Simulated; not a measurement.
# S4Ca2Pd3, HSE06: a self-consistent calculation at fixed positions

Program: an electronic-structure code (development build), plane waves with its own PAW datasets. The cell is a known structure type with other elements put in, at an estimated volume. It was generated, and needn't be a real material.

## Input

Lengths are in Å, energies in eV and positions fractional. Keys for the starting density, mixing and convergence are left out.

```yaml
crystal:
  lattice:
    - [2.988411, 0.0, 5.057159]
    - [2.989602, -6.679558, 0.0]
    - [2.990793, 0.0, -5.057159]
  atoms:
    - { symbol: S, position: [0.557, 0.214, 0.22] }
    - { symbol: S, position: [0.229, 0.214, 0.566] }
    - { symbol: S, position: [0.443, 0.786, 0.78] }
    - { symbol: S, position: [0.771, 0.786, 0.434] }
    - { symbol: Ca, position: [0.163, 0.674, 0.163] }
    - { symbol: Ca, position: [0.837, 0.326, 0.837] }
    - { symbol: Pd, position: [0.5, 0.0, 0.5] }
    - { symbol: Pd, position: [0.0, 0.0, 0.5] }
    - { symbol: Pd, position: [0.5, 0.0, 0.0] }
kpoints:
  mp_grid: { grid: [2, 2, 2], shift: [0, 0, 0] }
magnetization:
  spin_polarized: false
scf:
  occupations: { method: cold, width: 0.0149 }
hamiltonian:
  pseudopotentials: { kind: paw }
  xc: hse06
basis:
  ecutwfc: 420
```

## Result

The hybrid ran on the mesh above. Its free energy and density were then corrected to a 4×3×4 mesh, by adding the change that a PBE run showed between the two meshes.

- Free energy: -28176.0370 eV per cell, -3130.6708 eV per atom (its zero depends on the PAW datasets)
- Valence electrons: 98
- k-points at the start of the run: 6
- Spin: not polarised

Electrons near each atom are the smooth valence density's integral over a sphere (radii in Å: S 1.32, Ca 1.40, Pd 1.40). The spheres may overlap, only waves up to 11 Å⁻¹ are summed, and the values aren't ionic charges.

| Atom | Electrons |
|---|---|
| S 1 | 5.74 |
| S 2 | 5.74 |
| S 3 | 5.74 |
| S 4 | 5.74 |
| Ca 5 | 8.20 |
| Ca 6 | 8.20 |
| Pd 7 | 17.99 |
| Pd 8 | 17.94 |
| Pd 9 | 18.06 |

Long-wave Fourier components of the smooth valence density, as its integral over the cell times exp(-iG·r), in electrons:

| h k l | d, Å | Re | Im |
|---|---|---|---|
| 0 1 0 | 6.680 | 45.7 | 0.00 |
| 1 0 -1 | 5.057 | -9.63 | 0.00 |
| 0 0 1 | 4.803 | -13.8 | 0.00 |
| 0 1 1 | 4.803 | -13.8 | 0.00 |
| 1 0 0 | 4.803 | -14.4 | 0.00 |
| 1 1 0 | 4.803 | -14.4 | 0.00 |
| 1 1 -1 | 4.032 | -21.9 | 0.00 |
| 1 -1 -1 | 4.032 | -21.9 | 0.00 |
| 0 1 -1 | 3.368 | -22.0 | 0.00 |
| 0 2 1 | 3.368 | -22.0 | 0.00 |
| 1 2 0 | 3.368 | -21.7 | 0.00 |
| 1 -1 0 | 3.368 | -21.7 | 0.00 |
| 0 2 0 | 3.340 | 19.7 | 0.00 |
| 1 1 1 | 2.990 | 9.53 | 0.00 |

This state isn't known to be the ground state.
